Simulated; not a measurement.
# TiNaO2, PBE: a self-consistent calculation at fixed positions

Program: an electronic-structure code (development build), plane waves with its own PAW datasets. The cell is a known structure type with other elements put in, then strained and with its atoms displaced. It was generated, and needn't be a real material.

## Input

Lengths are in Å, energies in eV and positions fractional. Keys for the starting density, mixing and convergence are left out.

```yaml
crystal:
  lattice:
    - [1.550918, 2.645864, -0.001968]
    - [-1.548971, 2.64474, -0.004463]
    - [-1.544685, 0.87386, 6.053467]
  atoms:
    - { symbol: Ti, position: [0.023678, 0.974059, 0.998094], spin: 1.0 }
    - { symbol: Na, position: [0.502188, 0.002636, 0.499001], spin: 0.0 }
    - { symbol: O, position: [0.254037, 0.453488, 0.821831], spin: 0.0 }
    - { symbol: O, position: [0.733945, 0.544131, 0.180053], spin: 0.0 }
kpoints:
  mp_grid: { grid: [7, 7, 3], shift: [0.0, 0.0, 0.5] }
magnetization:
  spin_polarized: true
scf:
  occupations: { method: fermi_dirac }
hamiltonian:
  pseudopotentials: { kind: paw }
  xc: pbe
basis:
  ecutwfc: 420
```

## Result

- Free energy: -5125.3875 eV per cell, -1281.3469 eV per atom (its zero depends on the PAW datasets)
- Energy extrapolated to zero smearing: -5125.3586 eV per cell
- Valence electrons: 33
- k-points at the start of the run: 74
- Spin: collinear
- Total spin moment of the cell: about 0.9 μB

Electrons near each atom are the smooth valence density's integral over a sphere (radii in Å: Ti 1.40, Na 1.40, O 0.95). The spheres may overlap, only waves up to 11 Å⁻¹ are summed, and the values aren't ionic charges. The spin moments are the program's own, from other spheres that don't overlap.

| Atom | Electrons | Spin moment, μB |
|---|---|---|
| Ti 1 | 11.41 | 0.58 |
| Na 2 | 8.27 | 0.01 |
| O 3 | 5.70 | 0.00 |
| O 4 | 5.68 | 0.01 |

Long-wave Fourier components of the smooth valence density, as its integral over the cell times exp(-iG·r), in electrons:

| h k l | d, Å | Re | Im |
|---|---|---|---|
| 0 0 1 | 6.056 | 7.11 | 0.03 |
| 0 0 2 | 3.028 | 8.11 | 0.33 |
| 1 0 0 | 2.647 | -0.36 | -0.91 |
| 0 1 1 | 2.644 | -1.19 | 1.21 |
| 1 1 0 | 2.619 | -1.60 | 0.20 |
| 0 1 0 | 2.567 | 4.78 | 0.88 |
| 1 0 -1 | 2.566 | 5.05 | -1.48 |
| 1 1 1 | 2.538 | 4.73 | -0.29 |
| 1 0 1 | 2.305 | 17.9 | -0.62 |
| 0 1 2 | 2.301 | 17.4 | 1.01 |
| 1 1 -1 | 2.288 | 17.1 | 0.09 |
| 0 1 -1 | 2.156 | -4.79 | 0.89 |
| 1 0 -2 | 2.154 | -5.26 | -1.02 |
| 1 1 2 | 2.136 | -4.40 | 0.16 |

This state isn't known to be the ground state.
